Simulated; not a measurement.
# SeTh, HSE06: a self-consistent calculation at fixed positions

Program: an electronic-structure code (development build), plane waves with its own PAW datasets. The cell matches entry 1536157 of the Crystallography Open Database, at 1.034 times its volume per atom.

## Input

Lengths are in Å, energies in eV and positions fractional. Keys for the starting density, mixing and convergence are left out.

```yaml
crystal:
  lattice:
    - [0.0, 2.964677, 2.964677]
    - [2.964677, 0.0, 2.964677]
    - [2.964677, 2.964677, 0.0]
  atoms:
    - { symbol: Se, position: [0.5, 0.5, 0.5] }
    - { symbol: Th, position: [0.0, 0.0, 0.0] }
kpoints:
  mp_grid: { grid: [3, 3, 3], shift: [0, 0, 0] }
magnetization:
  spin_polarized: false
scf:
  occupations: { method: fermi_dirac }
hamiltonian:
  pseudopotentials: { kind: paw }
  xc: hse06
basis:
  ecutwfc: 420
```

## Result

The hybrid ran on the mesh above. Its free energy and density were then corrected to a 5×5×5 mesh, by adding the change that a PBE run showed between the two meshes.

- Free energy: -18709.8054 eV per cell, -9354.9027 eV per atom (its zero depends on the PAW datasets)
- Valence electrons: 28
- k-points at the start of the run: 4
- Spin: not polarised

Electrons near each atom are the smooth valence density's integral over a sphere (radii in Å: Se 1.40, Th 1.40). The spheres may overlap, only waves up to 11 Å⁻¹ are summed, and the values aren't ionic charges.

| Atom | Electrons |
|---|---|
| Se 1 | 15.35 |
| Th 2 | 8.49 |

Long-wave Fourier components of the smooth valence density, as its integral over the cell times exp(-iG·r), in electrons:

| h k l | d, Å | Re | Im |
|---|---|---|---|
| 0 0 1 | 3.423 | -6.99 | 0.00 |
| 0 1 0 | 3.423 | -6.99 | 0.00 |
| 1 0 0 | 3.423 | -6.99 | 0.00 |
| 1 1 1 | 3.423 | -6.99 | 0.00 |
| 0 1 1 | 2.965 | 14.4 | 0.00 |
| 1 0 1 | 2.965 | 14.4 | 0.00 |
| 1 1 0 | 2.965 | 14.4 | 0.00 |
| 0 1 -1 | 2.096 | 9.45 | 0.00 |
| 1 0 -1 | 2.096 | 9.45 | 0.00 |
| 1 1 2 | 2.096 | 9.45 | 0.00 |
| 1 -1 0 | 2.096 | 9.45 | 0.00 |
| 1 2 1 | 2.096 | 9.45 | 0.00 |
| 2 1 1 | 2.096 | 9.45 | 0.00 |
| 0 1 2 | 1.788 | -6.39 | 0.00 |

This state isn't known to be the ground state.
